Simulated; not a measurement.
# O6CaBa2W, a composed functional: a self-consistent calculation at fixed positions

Program: an electronic-structure code (development build), plane waves with its own PAW datasets. The cell is a slab in vacuum. It was generated, and needn't be a real material.

## Input

Lengths are in Å, energies in eV and positions fractional. Keys for the starting density, mixing and convergence are left out.

```yaml
crystal:
  lattice:
    - [5.986222, 0.0, 0.0]
    - [2.682305, -5.211608, 0.0]
    - [0.0, 0.0, 20.93230991]
  atoms:
    - { symbol: O, position: [0.054004, 0.998705, 0.52851915] }
    - { symbol: O, position: [0.959478, 0.586826, 0.51623506] }
    - { symbol: O, position: [0.708758, 0.781215, 0.40607081] }
    - { symbol: O, position: [0.652917, 0.252182, 0.41512512] }
    - { symbol: Ca, position: [0.127362, 0.266529, 0.59392919] }
    - { symbol: Ba, position: [0.233727, 0.182482, 0.41497778] }
    - { symbol: Ba, position: [0.513201, 0.609049, 0.52420574] }
    - { symbol: W, position: [0.833155, 0.908638, 0.46948472] }
    - { symbol: O, position: [0.546686, 0.051333, 0.53157183] }
    - { symbol: O, position: [0.148584, 0.744843, 0.42453889] }
kpoints:
  mp_grid: { grid: [4, 4, 1], shift: [0.0, 0.5, 0.0] }
magnetization:
  spin_polarized: false
scf:
  occupations: { method: fermi_dirac }
  lower_state_search: "off"
hamiltonian:
  pseudopotentials: { kind: paw }
  xc: { exchange: r2scan, correlation: pbesol }
efield:
  axis: 3
  dipole_correction: true
basis:
  ecutwfc: 500
```

## Result

- Free energy: -27610.7656 eV per cell, -2761.0766 eV per atom (its zero depends on the PAW datasets)
- Energy extrapolated to zero smearing: -27610.7057 eV per cell
- Valence electrons: 80
- k-points at the start of the run: 8
- Spin: not polarised

Electrons near each atom are the smooth valence density's integral over a sphere (radii in Å: O 0.95, Ca 1.40, Ba 1.40, W 1.40). The spheres may overlap, only waves up to 11 Å⁻¹ are summed, and the values aren't ionic charges.

| Atom | Electrons |
|---|---|
| O 1 | 5.71 |
| O 2 | 5.76 |
| O 3 | 5.70 |
| O 4 | 5.56 |
| Ca 5 | 8.42 |
| Ba 6 | 7.32 |
| Ba 7 | 7.37 |
| W 8 | 13.08 |
| O 9 | 5.70 |
| O 10 | 5.68 |

Long-wave Fourier components of the smooth valence density, as the integral over the cell of the density times exp(-iG·r), in electrons:

| h k l | d, Å | Re | Im |
|---|---|---|---|
| 0 0 1 | 20.932 | -72.9 | -7.05 |
| 0 0 2 | 10.466 | 54.1 | 11.6 |
| 0 0 3 | 6.977 | -30.4 | -11.8 |
| 1 0 0 | 5.323 | 8.83 | 4.60 |
| 0 0 4 | 5.233 | 8.86 | 7.52 |
| 0 1 0 | 5.212 | 12.9 | 3.15 |
| 1 0 1 | 5.159 | -3.49 | -3.04 |
| 1 0 -1 | 5.159 | -12.8 | -7.14 |
| 0 1 1 | 5.057 | -7.56 | -7.21 |
| 0 1 -1 | 5.057 | -16.6 | -1.29 |
| 1 1 0 | 5.056 | -8.46 | 7.52 |
| 1 1 1 | 4.915 | 13.0 | -9.34 |
| 1 1 -1 | 4.915 | 0.80 | -6.13 |
| 1 0 2 | 4.744 | -1.46 | 3.39 |

This state isn't known to be the ground state.
